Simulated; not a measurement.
# Sr2CrO6B2, r2SCAN +U: a self-consistent calculation at fixed positions

Program: an electronic-structure code (development build), plane waves with its own PAW datasets. The cell is a known structure type with other elements put in, at an estimated volume. It was generated, and needn't be a real material.

## Input

Lengths are in Å, energies in eV and positions fractional. Keys for the starting density, mixing and convergence are left out.

```yaml
crystal:
  lattice:
    - [0.0, 5.08623539, 0.0]
    - [4.46015719, -2.54311819, 0.0]
    - [2.889251, 0.0, -5.2792954]
  atoms:
    - { symbol: Sr, position: [0.2895, 0.579, 0.183] }
    - { symbol: Sr, position: [0.7105, 0.421, 0.817] }
    - { symbol: Cr, position: [0.5, 0.0, 0.5] }
    - { symbol: O, position: [0.7427, 0.9546, 0.7681] }
    - { symbol: O, position: [0.7881, 0.0454, 0.2319] }
    - { symbol: O, position: [0.2573, 0.0454, 0.2319] }
    - { symbol: O, position: [0.2119, 0.9546, 0.7681] }
    - { symbol: O, position: [0.2305, 0.461, 0.666] }
    - { symbol: O, position: [0.7695, 0.539, 0.334] }
    - { symbol: B, position: [0.065, 0.13, 0.738] }
    - { symbol: B, position: [0.935, 0.87, 0.262] }
kpoints:
  mp_grid: { grid: [4, 5, 4], shift: [0.0, 0.0, 0.0] }
magnetization:
  spin_polarized: false
scf:
  occupations: { method: methfessel_paxton, width: 0.063 }
  lower_state_search: "off"
hamiltonian:
  pseudopotentials: { kind: paw }
  xc: r2scan
  hubbard:
    projectors: atomic
    sites: [{ species: Cr, l: d, u: 4.87, j: 0.78 }]
basis:
  ecutwfc: 500
```

## Result

- Free energy: -14227.3142 eV per cell, -1293.3922 eV per atom (its zero depends on the PAW datasets)
- Energy extrapolated to zero smearing: -14227.3142 eV per cell
- Valence electrons: 76
- k-points at the start of the run: 42
- Spin: not polarised

Electrons near each atom are the smooth valence density's integral over a sphere (radii in Å: Sr 1.40, Cr 1.40, O 0.95, B 1.15). The spheres may overlap, only waves up to 11 Å⁻¹ are summed, and the values aren't ionic charges.

| Atom | Electrons |
|---|---|
| Sr 1 | 8.11 |
| Sr 2 | 8.11 |
| Cr 3 | 13.68 |
| O 4 | 5.95 |
| O 5 | 5.95 |
| O 6 | 5.95 |
| O 7 | 5.95 |
| O 8 | 5.97 |
| O 9 | 5.97 |
| B 10 | 5.53 |
| B 11 | 5.53 |

Eigenvalues of the Hubbard occupation matrices (for one spin):

- Cr 3 3d: 0.13 0.26 0.31 0.98 0.99

Long-wave Fourier components of the smooth valence density, as its integral over the cell times exp(-iG·r), in electrons:

| h k l | d, Å | Re | Im |
|---|---|---|---|
| 0 0 1 | 5.279 | -9.32 | 0.00 |
| 0 1 1 | 4.275 | -3.92 | 0.00 |
| 1 0 0 | 4.264 | -7.76 | 0.00 |
| 1 -1 0 | 4.264 | -7.77 | 0.00 |
| 0 1 0 | 3.913 | 12.2 | 0.00 |
| 1 0 1 | 3.845 | 8.09 | 0.00 |
| 1 -1 -1 | 3.845 | 8.09 | 0.00 |
| 1 0 -1 | 2.960 | 7.58 | 0.00 |
| 1 -1 1 | 2.960 | 7.59 | 0.00 |
| 0 1 2 | 2.938 | 0.27 | 0.00 |
| 0 0 2 | 2.640 | -19.1 | 0.00 |
| 0 1 -1 | 2.602 | -7.43 | 0.00 |
| 1 1 1 | 2.567 | 11.5 | 0.00 |
| 1 -2 -1 | 2.567 | 11.5 | 0.00 |

A later search on this cell and these settings reached a state 1.9 meV per atom lower, so the state above isn't the ground state.
